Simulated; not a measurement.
# I4O4Cl4, a composed functional: a self-consistent calculation at fixed positions

Program: an electronic-structure code (development build), plane waves with its own PAW datasets. The cell is strained, with displaced atoms. It was generated, and needn't be a real material.

## Input

Lengths are in Å, energies in eV and positions fractional. Keys for the starting density, mixing and convergence are left out.

```yaml
crystal:
  lattice:
    - [4.011423, 3.482679, 0.026982]
    - [-4.01547, 3.487348, 0.022055]
    - [0.004896, 0.056233, 7.986321]
  atoms:
    - { symbol: I, position: [0.253323, 0.252702, 0.119475] }
    - { symbol: I, position: [0.739001, 0.755187, 0.121302] }
    - { symbol: I, position: [0.747908, 0.240072, 0.872877] }
    - { symbol: I, position: [0.248741, 0.732959, 0.873468] }
    - { symbol: O, position: [0.998635, 0.000944, 0.97498] }
    - { symbol: O, position: [0.50691, 0.500308, 0.971977] }
    - { symbol: O, position: [0.49801, 0.997648, 0.030773] }
    - { symbol: O, position: [0.997647, 0.506705, 0.030251] }
    - { symbol: Cl, position: [0.000794, 0.997274, 0.350887] }
    - { symbol: Cl, position: [0.501255, 0.497948, 0.334405] }
    - { symbol: Cl, position: [0.515594, 0.00421, 0.653204] }
    - { symbol: Cl, position: [0.998529, 0.499162, 0.653836] }
kpoints:
  mp_grid: { grid: [4, 4, 3], shift: [0.0, 0.0, 0.0] }
magnetization:
  spin_polarized: false
scf:
  occupations: { method: methfessel_paxton, width: 0.0406 }
  lower_state_search: "off"
hamiltonian:
  pseudopotentials: { kind: paw }
  xc: { exchange: r2scan, correlation: pbesol }
basis:
  ecutwfc: 500
```

## Result

- Free energy: -36750.5367 eV per cell, -3062.5447 eV per atom (its zero depends on the PAW datasets)
- Energy extrapolated to zero smearing: -36750.5368 eV per cell
- Valence electrons: 120
- k-points at the start of the run: 26
- Spin: not polarised

Electrons near each atom are the smooth valence density's integral over a sphere (radii in Å: I 1.40, O 0.95, Cl 1.28). The spheres may overlap, only waves up to 11 Å⁻¹ are summed, and the values aren't ionic charges.

| Atom | Electrons |
|---|---|
| I 1 | 15.35 |
| I 2 | 15.39 |
| I 3 | 15.32 |
| I 4 | 15.33 |
| O 5 | 5.81 |
| O 6 | 5.84 |
| O 7 | 5.83 |
| O 8 | 5.80 |
| Cl 9 | 6.29 |
| Cl 10 | 6.37 |
| Cl 11 | 6.32 |
| Cl 12 | 6.32 |

Long-wave Fourier components of the smooth valence density, as its integral over the cell times exp(-iG·r), in electrons:

| h k l | d, Å | Re | Im |
|---|---|---|---|
| 0 0 1 | 7.986 | 52.3 | 0.46 |
| 0 1 0 | 5.266 | -0.34 | 0.07 |
| 1 0 0 | 5.260 | -1.21 | 0.83 |
| 0 1 1 | 4.416 | -0.38 | -0.18 |
| 1 0 1 | 4.416 | -1.70 | 0.71 |
| 0 1 -1 | 4.376 | -1.07 | 0.63 |
| 1 0 -1 | 4.370 | -0.88 | -1.17 |
| 1 -1 0 | 4.013 | 0.07 | 2.69 |
| 0 0 2 | 3.993 | 12.6 | -0.57 |
| 1 -1 1 | 3.588 | -0.02 | -41.0 |
| 1 -1 -1 | 3.584 | 1.71 | 44.0 |
| 1 1 0 | 3.485 | 0.02 | 2.46 |
| 1 1 1 | 3.211 | -2.11 | 21.0 |
| 1 0 2 | 3.198 | 1.04 | 0.86 |

This state isn't known to be the ground state.
